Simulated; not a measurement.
# F6PtMn, r2SCAN +U: a self-consistent calculation at fixed positions

Program: an electronic-structure code (development build), plane waves with its own PAW datasets. The cell is strained, with displaced atoms. It was generated, and needn't be a real material.

## Input

Lengths are in Å, energies in eV and positions fractional. Keys for the starting density, mixing and convergence are left out.

```yaml
crystal:
  lattice:
    - [4.953822, 0.021374, -0.028046]
    - [-2.458401, 4.467332, -0.000814]
    - [-0.038476, -3.001308, 4.650506]
  atoms:
    - { symbol: F, position: [0.254747, 0.934646, 0.788352] }
    - { symbol: F, position: [0.898286, 0.13177, 0.75303] }
    - { symbol: F, position: [0.647577, 0.542567, 0.773657] }
    - { symbol: F, position: [0.770282, 0.122626, 0.244485] }
    - { symbol: F, position: [0.134709, 0.907734, 0.23631] }
    - { symbol: F, position: [0.364234, 0.48829, 0.258422] }
    - { symbol: Pt, position: [0.997164, 0.979429, 0.996696] }
    - { symbol: Mn, position: [0.497747, 0.009708, 0.512159] }
kpoints:
  mp_grid: { grid: [4, 5, 4], shift: [0.0, 0.0, 0.5] }
magnetization:
  spin_polarized: true
scf:
  occupations: { method: fermi_dirac }
hamiltonian:
  pseudopotentials: { kind: paw }
  xc: r2scan
  hubbard:
    projectors: all-electron-ortho-atomic
    sites: [{ species: Mn, l: d, u_eff: 1.32 }]
basis:
  ecutwfc: 500
```

## Result

- Free energy: -21296.4252 eV per cell, -2662.0532 eV per atom (its zero depends on the PAW datasets)
- Energy extrapolated to zero smearing: -21296.4252 eV per cell
- Valence electrons: 75
- k-points at the start of the run: 40
- Spin: collinear
- Total spin moment of the cell: about 5.0 μB

Electrons near each atom are the smooth valence density's integral over a sphere (radii in Å: F 0.96, Pt 1.40, Mn 1.40). The spheres may overlap, only waves up to 11 Å⁻¹ are summed, and the values aren't ionic charges. The spin moments are the program's own, from other spheres that don't overlap.

| Atom | Electrons | Spin moment, μB |
|---|---|---|
| F 1 | 6.92 | 0.02 |
| F 2 | 6.77 | 0.03 |
| F 3 | 6.89 | 0.02 |
| F 4 | 6.81 | 0.03 |
| F 5 | 6.93 | 0.02 |
| F 6 | 6.76 | 0.03 |
| Pt 7 | 18.70 | 0.06 |
| Mn 8 | 14.26 | 4.12 |

Eigenvalues of the Hubbard occupation matrices (spin up; spin down):

- Mn 8 3d: 0.96 0.97 1.00 1.00 1.00; 0.03 0.03 0.03 0.07 0.08

Long-wave Fourier components of the smooth valence density, as its integral over the cell times exp(-iG·r), in electrons:

| h k l | d, Å | Re | Im |
|---|---|---|---|
| 0 0 1 | 4.640 | 4.65 | 0.97 |
| 0 1 -1 | 4.271 | 3.65 | 1.75 |
| 1 0 0 | 4.137 | 3.18 | -0.60 |
| 1 -1 0 | 4.133 | 5.72 | -2.29 |
| 0 1 0 | 3.755 | 30.8 | -0.91 |
| 1 0 -1 | 3.711 | 29.3 | 0.06 |
| 1 -1 1 | 3.659 | 29.3 | -2.12 |
| 0 1 -2 | 2.757 | 14.6 | 4.32 |
| 1 -1 -1 | 2.719 | 13.8 | -2.92 |
| 1 0 1 | 2.700 | 14.6 | -0.46 |
| 1 1 -1 | 2.566 | 3.84 | 2.56 |
| 1 -2 1 | 2.547 | 6.99 | -2.72 |
| 2 -1 0 | 2.477 | 4.04 | 0.29 |
| 1 0 -2 | 2.359 | -3.06 | 0.08 |

This state isn't known to be the ground state.
